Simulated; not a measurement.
# Ba2Sb4, PBE: a self-consistent calculation at fixed positions

Program: an electronic-structure code (development build), plane waves with its own PAW datasets. The cell is strained, with displaced atoms. It was generated, and needn't be a real material.

## Input

Lengths are in Å, energies in eV and positions fractional. Keys for the starting density, mixing and convergence are left out.

```yaml
crystal:
  lattice:
    - [5.210503, -0.019177, 0.02893]
    - [-0.016139, 4.391497, -0.00681]
    - [-1.849821, -0.007444, 9.313451]
  atoms:
    - { symbol: Ba, position: [0.470303, 0.209035, 0.281679] }
    - { symbol: Ba, position: [0.581081, 0.742464, 0.724731] }
    - { symbol: Sb, position: [0.849569, 0.249317, 0.01833] }
    - { symbol: Sb, position: [0.152946, 0.718732, 0.985798] }
    - { symbol: Sb, position: [0.077314, 0.214031, 0.611979] }
    - { symbol: Sb, position: [0.016351, 0.791137, 0.42255] }
kpoints:
  mp_grid: { grid: [4, 4, 2], shift: [0.5, 0.5, 0.5] }
magnetization:
  spin_polarized: false
scf:
  occupations: { method: fermi_dirac, width: 0.0211 }
  lower_state_search: "off"
hamiltonian:
  pseudopotentials: { kind: paw }
  xc: pbe
basis:
  ecutwfc: 420
```

## Result

- Free energy: -37840.4952 eV per cell, -6306.7492 eV per atom (its zero depends on the PAW datasets)
- Energy extrapolated to zero smearing: -37840.4952 eV per cell
- Valence electrons: 80
- k-points at the start of the run: 16
- Spin: not polarised

Electrons near each atom are the smooth valence density's integral over a sphere (radii in Å: Ba 1.40, Sb 1.40). The spheres may overlap, only waves up to 11 Å⁻¹ are summed, and the values aren't ionic charges.

| Atom | Electrons |
|---|---|
| Ba 1 | 7.37 |
| Ba 2 | 7.39 |
| Sb 3 | 13.18 |
| Sb 4 | 13.17 |
| Sb 5 | 13.21 |
| Sb 6 | 13.22 |

Long-wave Fourier components of the smooth valence density, as the integral over the cell of the density times exp(-iG·r), in electrons:

| h k l | d, Å | Re | Im |
|---|---|---|---|
| 0 0 1 | 9.323 | 1.72 | 2.24 |
| 1 0 0 | 5.116 | 24.9 | -5.08 |
| 1 0 -1 | 4.893 | -3.57 | 3.28 |
| 0 0 2 | 4.662 | 20.0 | -2.01 |
| 0 1 0 | 4.391 | 4.51 | -0.11 |
| 1 0 1 | 4.165 | -1.60 | 6.14 |
| 0 1 -1 | 3.977 | -6.28 | 0.20 |
| 0 1 1 | 3.968 | -6.85 | -2.70 |
| 1 0 -2 | 3.825 | 27.2 | -1.66 |
| 1 -1 0 | 3.345 | -7.14 | -1.03 |
| 1 1 0 | 3.320 | 12.1 | 1.10 |
| 1 -1 -1 | 3.278 | -7.58 | -0.95 |
| 1 1 -1 | 3.259 | -1.90 | 3.90 |
| 0 1 -2 | 3.201 | 17.0 | 3.32 |

This state isn't known to be the ground state.
